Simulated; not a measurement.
# FeBe15O16, PBE +U: a self-consistent calculation at fixed positions

Program: an electronic-structure code (development build), plane waves with its own PAW datasets. The cell is a slab in vacuum. It was generated, and needn't be a real material.

## Input

Lengths are in Å, energies in eV and positions fractional. Keys for the starting density, mixing and convergence are left out.

```yaml
crystal:
  lattice:
    - [10.86006967, 0.0, 0.0]
    - [-5.43003484, 9.40509622, 0.0]
    - [0.0, 0.0, 12.0]
  atoms:
    - { symbol: Fe, position: [0.0, 0.0, 0.5], spin: 4.0 }
    - { symbol: Be, position: [0.0, 0.25, 0.5] }
    - { symbol: Be, position: [0.0, 0.5, 0.5] }
    - { symbol: Be, position: [0.0, 0.75, 0.5] }
    - { symbol: Be, position: [0.25, 0.0, 0.5] }
    - { symbol: Be, position: [0.25, 0.25, 0.5] }
    - { symbol: Be, position: [0.25, 0.5, 0.5] }
    - { symbol: Be, position: [0.25, 0.75, 0.5] }
    - { symbol: Be, position: [0.5, 0.0, 0.5] }
    - { symbol: Be, position: [0.5, 0.25, 0.5] }
    - { symbol: Be, position: [0.5, 0.5, 0.5] }
    - { symbol: Be, position: [0.5, 0.75, 0.5] }
    - { symbol: Be, position: [0.75, 0.0, 0.5] }
    - { symbol: Be, position: [0.75, 0.25, 0.5] }
    - { symbol: Be, position: [0.75, 0.5, 0.5] }
    - { symbol: Be, position: [0.75, 0.75, 0.5] }
    - { symbol: O, position: [0.087015232, 0.174030464, 0.5] }
    - { symbol: O, position: [0.083333333, 0.416666667, 0.5] }
    - { symbol: O, position: [0.083333333, 0.666666667, 0.5] }
    - { symbol: O, position: [0.087015232, 0.912984768, 0.5] }
    - { symbol: O, position: [0.333333333, 0.166666667, 0.5] }
    - { symbol: O, position: [0.333333333, 0.416666667, 0.5] }
    - { symbol: O, position: [0.333333333, 0.666666667, 0.5] }
    - { symbol: O, position: [0.333333333, 0.916666667, 0.5] }
    - { symbol: O, position: [0.583333333, 0.166666667, 0.5] }
    - { symbol: O, position: [0.583333333, 0.416666667, 0.5] }
    - { symbol: O, position: [0.583333333, 0.666666667, 0.5] }
    - { symbol: O, position: [0.583333333, 0.916666667, 0.5] }
    - { symbol: O, position: [0.833333333, 0.166666667, 0.5] }
    - { symbol: O, position: [0.833333333, 0.416666667, 0.5] }
    - { symbol: O, position: [0.833333333, 0.666666667, 0.5] }
    - { symbol: O, position: [0.825969536, 0.912984768, 0.5] }
kpoints:
  mp_grid: { grid: [2, 2, 1], shift: [0.0, 0.0, 0.0] }
magnetization:
  spin_polarized: true
scf:
  occupations: { method: gaussian, width: 0.0106 }
hamiltonian:
  pseudopotentials: { kind: paw }
  xc: pbe
  hubbard:
    projectors: all-electron-ortho-atomic
    sites: [{ species: Fe, l: d, u_eff: 6.95 }]
basis:
  ecutwfc: 420
```

## Result

- Free energy: -14986.0137 eV per cell, -468.3129 eV per atom (its zero depends on the PAW datasets)
- Energy extrapolated to zero smearing: -14986.0137 eV per cell
- Valence electrons: 142
- k-points at the start of the run: 2
- Spin: collinear
- Total spin moment of the cell: about 4.0 μB

Electrons near each atom are the smooth valence density's integral over a sphere (radii in Å: Fe 1.40, Be 1.31, O 0.95). The spheres may overlap, only waves up to 11 Å⁻¹ are summed, and the values aren't ionic charges. The spin moments are the program's own, from other spheres that don't overlap.

| Atom | Electrons | Spin moment, μB |
|---|---|---|
| Fe 1 | 18.28 | 2.88 |
| Be 2 | 4.54 | 0.01 |
| Be 3 | 4.38 | 0.00 |
| Be 4 | 4.54 | 0.01 |
| Be 5 | 4.54 | 0.01 |
| Be 6 | 4.54 | 0.01 |
| Be 7 | 4.38 | 0.00 |
| Be 8 | 4.38 | 0.00 |
| Be 9 | 4.38 | 0.00 |
| Be 10 | 4.38 | 0.00 |
| Be 11 | 4.38 | 0.00 |
| Be 12 | 4.38 | 0.00 |
| Be 13 | 4.54 | 0.01 |
| Be 14 | 4.38 | 0.00 |
| Be 15 | 4.38 | 0.00 |
| Be 16 | 4.54 | 0.01 |
| O 17 | 6.06 | 0.06 |
| O 18 | 5.89 | 0.00 |
| O 19 | 5.89 | 0.00 |
| O 20 | 6.06 | 0.06 |
| O 21 | 5.89 | 0.00 |
| O 22 | 5.89 | 0.00 |
| O 23 | 5.89 | 0.00 |
| O 24 | 5.89 | 0.00 |
| O 25 | 5.89 | 0.00 |
| O 26 | 5.89 | 0.00 |
| O 27 | 5.89 | 0.00 |
| O 28 | 5.89 | 0.00 |
| O 29 | 5.89 | 0.00 |
| O 30 | 5.89 | 0.00 |
| O 31 | 5.89 | 0.00 |
| O 32 | 6.06 | 0.06 |

Eigenvalues of the Hubbard occupation matrices (spin up; spin down):

- Fe 1 3d: 0.94 0.98 0.98 0.99 0.99; 0.07 0.07 0.17 0.17 0.90

Long-wave Fourier components of the smooth valence density, as its integral over the cell times exp(-iG·r), in electrons:

| h k l | d, Å | Re | Im |
|---|---|---|---|
| 0 0 1 | 12.000 | -138 | 0.00 |
| 1 0 0 | 9.405 | 13.2 | -0.13 |
| 1 -1 0 | 9.405 | 13.2 | 0.13 |
| 0 1 0 | 9.405 | 13.2 | 0.13 |
| 1 0 1 | 7.402 | -12.9 | 0.12 |
| 1 0 -1 | 7.402 | -12.9 | 0.12 |
| 1 -1 1 | 7.402 | -12.9 | -0.12 |
| 1 -1 -1 | 7.402 | -12.9 | -0.12 |
| 0 1 1 | 7.402 | -12.9 | -0.12 |
| 0 1 -1 | 7.402 | -12.9 | -0.12 |
| 0 0 2 | 6.000 | 126 | 0.00 |
| 2 -1 0 | 5.430 | 12.1 | 0.00 |
| 1 1 0 | 5.430 | 12.1 | 0.00 |
| 1 -2 0 | 5.430 | 12.1 | 0.00 |

This state isn't known to be the ground state.
